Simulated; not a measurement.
# LuCl2, PBE: a self-consistent calculation at fixed positions

Program: an electronic-structure code (development build), plane waves with its own PAW datasets. The system is an isolated atom, molecule or cluster in a periodic box.

## Input

Lengths are in Å, energies in eV and positions fractional. Keys for the starting density, mixing and convergence are left out.

```yaml
crystal:
  lattice:
    - [12.441671, 0.0, 0.0]
    - [0.0, 12.792241, 0.0]
    - [0.0, 0.0, 10.787992]
  atoms:
    - { symbol: Lu, position: [0.550820643, 0.549763961, 0.570356452] }
    - { symbol: Cl, position: [0.627462347, 0.362328313, 0.446789114] }
    - { symbol: Cl, position: [0.372537653, 0.637671687, 0.429643548] }
kpoints:
  mp_grid: { grid: [1, 1, 1], shift: [0.0, 0.0, 0.0] }
magnetization:
  spin_polarized: false
scf:
  occupations: { method: fermi_dirac, width: 0.0288 }
  lower_state_search: "off"
hamiltonian:
  pseudopotentials: { kind: paw }
  xc: pbe
basis:
  ecutwfc: 420
```

## Result

- Free energy: -16892.3523 eV per cell, -5630.7841 eV per atom (its zero depends on the PAW datasets)
- Energy extrapolated to zero smearing: -16892.3323 eV per cell
- Valence electrons: 39
- k-points at the start of the run: 1
- Spin: not polarised

Electrons near each atom are the smooth valence density's integral over a sphere (radii in Å: Lu 1.40, Cl 1.28). The spheres may overlap, only waves up to 11 Å⁻¹ are summed, and the values aren't ionic charges.

| Atom | Electrons |
|---|---|
| Lu 1 | 22.46 |
| Cl 2 | 6.08 |
| Cl 3 | 6.08 |

Long-wave Fourier components of the smooth valence density, as its integral over the cell times exp(-iG·r), in electrons:

| h k l | d, Å | Re | Im |
|---|---|---|---|
| 0 1 0 | 12.792 | -31.7 | 7.26 |
| 1 0 0 | 12.442 | -32.2 | 7.39 |
| 0 0 1 | 10.788 | -34.0 | 4.75 |
| 1 1 0 | 8.919 | 32.1 | -13.6 |
| 1 -1 0 | 8.919 | 21.8 | -0.15 |
| 0 1 1 | 8.247 | 25.2 | -12.1 |
| 0 1 -1 | 8.247 | 30.1 | -0.15 |
| 1 0 1 | 8.151 | 24.6 | -12.4 |
| 1 0 -1 | 8.151 | 31.7 | -0.92 |
| 1 1 1 | 6.874 | -22.5 | 14.8 |
| 1 1 -1 | 6.874 | -33.6 | 9.00 |
| 1 -1 1 | 6.874 | -18.3 | 10.3 |
| 1 -1 -1 | 6.874 | -19.7 | -9.52 |
| 0 2 0 | 6.396 | 15.9 | -12.8 |

This state isn't known to be the ground state.
